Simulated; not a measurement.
# Sb4As2S4, a composed functional: a self-consistent calculation at fixed positions

Program: an electronic-structure code (development build), plane waves with its own PAW datasets. The cell is strained, with displaced atoms. It was generated, and needn't be a real material.

## Input

Lengths are in Å, energies in eV and positions fractional. Keys for the starting density, mixing and convergence are left out.

```yaml
crystal:
  lattice:
    - [0.032785, 3.920185, 0.02436]
    - [5.454204, -1.915582, -0.03604]
    - [0.01854, 1.890194, -11.509068]
  atoms:
    - { symbol: Sb, position: [0.013572, 0.805928, 0.810564] }
    - { symbol: Sb, position: [0.022282, 0.258378, 0.151115] }
    - { symbol: Sb, position: [0.869259, 0.2187, 0.61358] }
    - { symbol: Sb, position: [0.181882, 0.801583, 0.363078] }
    - { symbol: As, position: [0.419363, 0.782991, 0.970873] }
    - { symbol: As, position: [0.647856, 0.234436, 0.013828] }
    - { symbol: S, position: [0.258401, 0.183559, 0.757306] }
    - { symbol: S, position: [0.840305, 0.859954, 0.224625] }
    - { symbol: S, position: [0.618975, 0.787496, 0.579719] }
    - { symbol: S, position: [0.370895, 0.249661, 0.414704] }
kpoints:
  mp_grid: { grid: [5, 4, 2], shift: [0.0, 0.5, 0.5] }
magnetization:
  spin_polarized: false
scf:
  occupations: { method: fermi_dirac }
  lower_state_search: "off"
hamiltonian:
  pseudopotentials: { kind: paw }
  xc: { exchange: r2scan, correlation: pbe }
total_charge: 2
basis:
  ecutwfc: 500
```

## Result

- Free energy: -39361.4220 eV per cell, -3936.1422 eV per atom (its zero depends on the PAW datasets)
- Energy extrapolated to zero smearing: -39361.3284 eV per cell
- Valence electrons: 112
- k-points at the start of the run: 20
- Spin: not polarised

Electrons near each atom are the smooth valence density's integral over a sphere (radii in Å: Sb 1.40, As 1.40, S 1.32). The spheres may overlap, only waves up to 11 Å⁻¹ are summed, and the values aren't ionic charges.

| Atom | Electrons |
|---|---|
| Sb 1 | 13.11 |
| Sb 2 | 13.13 |
| Sb 3 | 12.86 |
| Sb 4 | 12.82 |
| As 5 | 13.84 |
| As 6 | 14.10 |
| S 7 | 5.57 |
| S 8 | 5.45 |
| S 9 | 5.16 |
| S 10 | 5.11 |

Long-wave Fourier components of the smooth valence density, as its integral over the cell times exp(-iG·r), in electrons:

| h k l | d, Å | Re | Im |
|---|---|---|---|
| 0 0 1 | 11.521 | 13.5 | 1.44 |
| 0 0 2 | 5.760 | 7.77 | -1.67 |
| 0 1 0 | 5.470 | 19.6 | -2.16 |
| 0 1 1 | 4.950 | -3.97 | 1.55 |
| 0 1 -1 | 4.932 | 4.60 | -4.14 |
| 0 1 2 | 3.976 | -38.1 | -3.08 |
| 0 1 -2 | 3.957 | 33.0 | -10.4 |
| 0 0 3 | 3.840 | 13.5 | -1.45 |
| 1 0 0 | 3.668 | 11.6 | -1.21 |
| 1 0 1 | 3.656 | -16.7 | 2.59 |
| 1 -1 0 | 3.632 | -16.1 | 3.73 |
| 1 -1 1 | 3.618 | -4.72 | 4.65 |
| 1 0 -1 | 3.353 | -3.73 | 3.70 |
| 1 -1 -1 | 3.329 | -12.2 | 0.34 |

This state isn't known to be the ground state.
